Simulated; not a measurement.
# CeCuGa3, r2SCAN: a self-consistent calculation at fixed positions

Program: an electronic-structure code (development build), plane waves with its own PAW datasets. The cell is strained, with displaced atoms. It was generated, and needn't be a real material.

## Input

Lengths are in Å, energies in eV and positions fractional. Keys for the starting density, mixing and convergence are left out.

```yaml
crystal:
  lattice:
    - [-0.026777, 4.413865, 0.063769]
    - [4.231648, -0.026777, -0.043078]
    - [2.155348, 2.115217, -5.237291]
  atoms:
    - { symbol: Ce, position: [0.166437, 0.058682, 0.753991] }
    - { symbol: Cu, position: [0.491712, 0.490237, 0.956315] }
    - { symbol: Ga, position: [0.866919, 0.390549, 0.260834] }
    - { symbol: Ga, position: [0.353606, 0.88741, 0.224647] }
    - { symbol: Ga, position: [0.754351, 0.741004, 0.517896] }
kpoints:
  mp_grid: { grid: [5, 5, 4], shift: [0.5, 0.5, 0.0] }
magnetization:
  spin_polarized: false
scf:
  occupations: { method: methfessel_paxton, width: 0.1867 }
  lower_state_search: standard
hamiltonian:
  pseudopotentials: { kind: paw }
  xc: r2scan
basis:
  ecutwfc: 500
```

## Result

- Free energy: -24593.5457 eV per cell, -4918.7091 eV per atom (its zero depends on the PAW datasets)
- Energy extrapolated to zero smearing: -24593.5590 eV per cell
- Valence electrons: 70
- k-points at the start of the run: 51
- Spin: not polarised

Electrons near each atom are the smooth valence density's integral over a sphere (radii in Å: Ce 1.40, Cu 1.40, Ga 1.40). The spheres may overlap, only waves up to 11 Å⁻¹ are summed, and the values aren't ionic charges.

| Atom | Electrons |
|---|---|
| Ce 1 | 9.26 |
| Cu 2 | 18.71 |
| Ga 3 | 12.11 |
| Ga 4 | 12.10 |
| Ga 5 | 12.32 |

Long-wave Fourier components of the smooth valence density, as its integral over the cell times exp(-iG·r), in electrons:

| h k l | d, Å | Re | Im |
|---|---|---|---|
| 0 0 1 | 5.245 | 6.65 | -8.06 |
| 1 0 0 | 4.110 | -12.0 | 3.16 |
| 1 0 1 | 4.025 | -12.9 | -15.0 |
| 0 1 1 | 3.951 | -11.5 | -7.89 |
| 0 1 0 | 3.897 | -10.8 | 7.19 |
| 1 -1 0 | 3.072 | 9.32 | -7.19 |
| 1 1 1 | 3.036 | 9.09 | 4.47 |
| 1 0 -1 | 2.780 | -17.2 | -8.57 |
| 0 1 2 | 2.722 | -10.5 | -0.80 |
| 1 0 2 | 2.702 | -14.7 | 6.27 |
| 1 -1 -1 | 2.692 | 4.80 | -23.9 |
| 0 1 -1 | 2.669 | -11.8 | -7.79 |
| 1 1 0 | 2.634 | 5.73 | -19.0 |
| 0 0 2 | 2.623 | 0.16 | 3.93 |

This state isn't known to be the ground state.
